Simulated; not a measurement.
# Ni4Si2O8, PBE +U: a self-consistent calculation at fixed positions

Program: an electronic-structure code (development build), plane waves with its own PAW datasets. The cell matches entry 9000729 of the Crystallography Open Database, at 1.038 times its volume per atom.

## Input

Lengths are in Å, energies in eV and positions fractional. Keys for the starting density, mixing and convergence are left out.

```yaml
crystal:
  lattice:
    - [0.0, 4.0987569, 4.0987569]
    - [4.0987569, 0.0, 4.0987569]
    - [4.0987569, 4.0987569, 0.0]
  atoms:
    - { symbol: Ni, position: [0.5, 0.5, 0.5] }
    - { symbol: Ni, position: [0.0, 0.5, 0.5] }
    - { symbol: Ni, position: [0.5, 0.5, 0.0] }
    - { symbol: Ni, position: [0.5, 0.0, 0.5] }
    - { symbol: Si, position: [0.125, 0.125, 0.125] }
    - { symbol: Si, position: [0.875, 0.875, 0.875] }
    - { symbol: O, position: [0.2435, 0.2435, 0.2435] }
    - { symbol: O, position: [0.2305, 0.7565, 0.7565] }
    - { symbol: O, position: [0.2435, 0.2435, 0.7695] }
    - { symbol: O, position: [0.7565, 0.2305, 0.7565] }
    - { symbol: O, position: [0.7695, 0.2435, 0.2435] }
    - { symbol: O, position: [0.7565, 0.7565, 0.7565] }
    - { symbol: O, position: [0.2435, 0.7695, 0.2435] }
    - { symbol: O, position: [0.7565, 0.7565, 0.2305] }
kpoints:
  mp_grid: { grid: [4, 4, 4], shift: [0.0, 0.0, 0.0] }
magnetization:
  spin_polarized: true
scf:
  occupations: { method: gaussian, width: 0.0568 }
hamiltonian:
  pseudopotentials: { kind: paw }
  xc: pbe
  hubbard:
    projectors: all-electron-ortho-atomic
    sites: [{ species: Ni, l: d, u_eff: 3.81 }]
basis:
  ecutwfc: 420
```

## Result

- Free energy: -29168.5178 eV per cell, -2083.4656 eV per atom (its zero depends on the PAW datasets)
- Energy extrapolated to zero smearing: -29168.5178 eV per cell
- Valence electrons: 128
- k-points at the start of the run: 8
- Spin: collinear
- Total spin moment of the cell: about 8.0 μB

Electrons near each atom are the smooth valence density's integral over a sphere (radii in Å: Ni 1.38, Si 1.40, O 0.95). The spheres may overlap, only waves up to 11 Å⁻¹ are summed, and the values aren't ionic charges. The spin moments are the program's own, from other spheres that don't overlap.

| Atom | Electrons | Spin moment, μB |
|---|---|---|
| Ni 1 | 17.50 | 1.67 |
| Ni 2 | 17.50 | 1.67 |
| Ni 3 | 17.50 | 1.67 |
| Ni 4 | 17.50 | 1.67 |
| Si 5 | 6.32 | 0.01 |
| Si 6 | 6.32 | 0.01 |
| O 7 | 5.80 | 0.12 |
| O 8 | 5.80 | 0.12 |
| O 9 | 5.80 | 0.12 |
| O 10 | 5.80 | 0.12 |
| O 11 | 5.80 | 0.12 |
| O 12 | 5.80 | 0.12 |
| O 13 | 5.80 | 0.12 |
| O 14 | 5.80 | 0.12 |

Long-wave Fourier components of the smooth valence density, as its integral over the cell times exp(-iG·r), in electrons:

| h k l | d, Å | Re | Im |
|---|---|---|---|
| 0 1 0 | 4.733 | -25.6 | 0.00 |
| 1 0 0 | 4.733 | -25.6 | 0.00 |
| 1 1 1 | 4.733 | 25.6 | 0.00 |
| 0 0 1 | 4.733 | -25.6 | 0.00 |
| 1 2 1 | 2.898 | -1.76 | 0.00 |
| 1 -1 0 | 2.898 | 1.76 | 0.00 |
| 2 1 1 | 2.898 | -1.76 | 0.00 |
| 0 1 -1 | 2.898 | 1.76 | 0.00 |
| 1 0 -1 | 2.898 | 1.76 | 0.00 |
| 1 1 2 | 2.898 | -1.76 | 0.00 |
| 0 2 1 | 2.472 | -25.6 | 0.00 |
| 1 2 0 | 2.472 | -25.6 | 0.00 |
| 1 2 2 | 2.472 | -25.6 | 0.00 |
| 1 -1 1 | 2.472 | 25.6 | 0.00 |

This state isn't known to be the ground state.
